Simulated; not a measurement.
# Lu6Sb2Fe, r2SCAN: a self-consistent calculation at fixed positions

Program: an electronic-structure code (development build), plane waves with its own PAW datasets. The cell is strained, with displaced atoms. It was generated, and needn't be a real material.

## Input

Lengths are in Å, energies in eV and positions fractional. Keys for the starting density, mixing and convergence are left out.

```yaml
crystal:
  lattice:
    - [8.050778, 0.114551, -0.129549]
    - [-3.926185, 6.791096, 0.102574]
    - [-0.066731, 0.022483, 4.09924]
  atoms:
    - { symbol: Lu, position: [0.615919, 0.997453, 0.469229] }
    - { symbol: Lu, position: [0.377882, 0.313198, 0.504435] }
    - { symbol: Lu, position: [0.040919, 0.620896, 0.451922] }
    - { symbol: Sb, position: [0.355769, 0.698293, 0.893848] }
    - { symbol: Sb, position: [0.688369, 0.321602, 0.955967] }
    - { symbol: Lu, position: [0.199169, 0.984993, 0.994705] }
    - { symbol: Lu, position: [0.763267, 0.75828, 0.981384] }
    - { symbol: Lu, position: [0.000228, 0.248593, 0.999736] }
    - { symbol: Fe, position: [0.016162, 0.042871, 0.477507] }
kpoints:
  mp_grid: { grid: [3, 3, 5], shift: [0.0, 0.0, 0.5] }
magnetization:
  spin_polarized: false
scf:
  occupations: { method: cold, width: 0.0395 }
  lower_state_search: "off"
hamiltonian:
  pseudopotentials: { kind: paw }
  xc: r2scan
basis:
  ecutwfc: 500
```

## Result

- Free energy: -105949.5950 eV per cell, -11772.1772 eV per atom (its zero depends on the PAW datasets)
- Energy extrapolated to zero smearing: -105949.5945 eV per cell
- Valence electrons: 196
- k-points at the start of the run: 23
- Spin: not polarised

Electrons near each atom are the smooth valence density's integral over a sphere (radii in Å: Lu 1.40, Sb 1.40, Fe 1.40). The spheres may overlap, only waves up to 11 Å⁻¹ are summed, and the values aren't ionic charges.

| Atom | Electrons |
|---|---|
| Lu 1 | 22.86 |
| Lu 2 | 22.90 |
| Lu 3 | 22.82 |
| Sb 4 | 13.34 |
| Sb 5 | 13.33 |
| Lu 6 | 23.11 |
| Lu 7 | 22.83 |
| Lu 8 | 23.03 |
| Fe 9 | 15.89 |

Long-wave Fourier components of the smooth valence density, as its integral over the cell times exp(-iG·r), in electrons:

| h k l | d, Å | Re | Im |
|---|---|---|---|
| 1 0 0 | 7.026 | 22.3 | -5.18 |
| 1 -1 0 | 6.850 | 10.9 | -0.96 |
| 0 1 0 | 6.846 | 26.1 | -6.26 |
| 0 0 1 | 4.097 | 7.34 | 1.87 |
| 2 -1 0 | 4.022 | -15.7 | -6.11 |
| 1 1 0 | 4.020 | -10.3 | 3.71 |
| 1 -2 0 | 3.921 | 8.00 | 18.4 |
| 1 0 -1 | 3.575 | 13.2 | 19.6 |
| 1 -1 -1 | 3.570 | 14.1 | -2.47 |
| 0 1 1 | 3.534 | 1.00 | 4.37 |
| 2 0 0 | 3.513 | 6.87 | -17.0 |
| 1 0 1 | 3.505 | 17.1 | 0.71 |
| 0 1 -1 | 3.498 | 4.54 | 12.3 |
| 1 -1 1 | 3.465 | 9.49 | 3.99 |

This state isn't known to be the ground state.
